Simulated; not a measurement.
# Si2Ag2Gd, PBE: a self-consistent calculation at fixed positions

Program: an electronic-structure code (development build), plane waves with its own PAW datasets. The cell matches entry 1509806 of the Crystallography Open Database, at 0.997 times its volume per atom.

## Input

Lengths are in Å, energies in eV and positions fractional. Keys for the starting density, mixing and convergence are left out.

```yaml
crystal:
  lattice:
    - [0.0, 4.147035, 0.0]
    - [4.147035, 0.0, 0.0]
    - [2.073518, 2.073518, -5.349386]
  atoms:
    - { symbol: Si, position: [0.375, 0.375, 0.25] }
    - { symbol: Si, position: [0.625, 0.625, 0.75] }
    - { symbol: Ag, position: [0.75, 0.25, 0.5] }
    - { symbol: Ag, position: [0.25, 0.75, 0.5] }
    - { symbol: Gd, position: [0.0, 0.0, 0.0] }
kpoints:
  mp_grid: { grid: [5, 5, 4], shift: [0.5, 0.5, 0.0] }
magnetization:
  spin_polarized: false
scf:
  occupations: { method: fermi_dirac }
  lower_state_search: "off"
hamiltonian:
  pseudopotentials: { kind: paw }
  xc: pbe
basis:
  ecutwfc: 420
```

## Result

- Free energy: -25779.3871 eV per cell, -5155.8774 eV per atom (its zero depends on the PAW datasets)
- Energy extrapolated to zero smearing: -25778.9509 eV per cell
- Valence electrons: 64
- k-points at the start of the run: 33
- Spin: not polarised

Electrons near each atom are the smooth valence density's integral over a sphere (radii in Å: Si 1.40, Ag 1.40, Gd 1.40). The spheres may overlap, only waves up to 11 Å⁻¹ are summed, and the values aren't ionic charges.

| Atom | Electrons |
|---|---|
| Si 1 | 3.52 |
| Si 2 | 3.52 |
| Ag 3 | 18.43 |
| Ag 4 | 18.43 |
| Gd 5 | 15.80 |

Long-wave Fourier components of the smooth valence density, as its integral over the cell times exp(-iG·r), in electrons:

| h k l | d, Å | Re | Im |
|---|---|---|---|
| 0 0 1 | 5.349 | -18.2 | 0.00 |
| 0 1 0 | 3.867 | 9.97 | 0.00 |
| 0 1 1 | 3.867 | 9.97 | 0.00 |
| 1 0 0 | 3.867 | 9.97 | 0.00 |
| 1 0 1 | 3.867 | 9.97 | 0.00 |
| 1 1 1 | 2.932 | -12.5 | 0.00 |
| 1 -1 0 | 2.932 | -12.5 | 0.00 |
| 0 1 2 | 2.704 | 10.6 | 0.00 |
| 0 1 -1 | 2.704 | 10.6 | 0.00 |
| 1 0 2 | 2.704 | 10.6 | 0.00 |
| 1 0 -1 | 2.704 | 10.6 | 0.00 |
| 0 0 2 | 2.675 | 30.9 | 0.00 |
| 1 1 0 | 2.571 | 31.2 | 0.00 |
| 1 -1 1 | 2.571 | 31.2 | 0.00 |

This state isn't known to be the ground state.
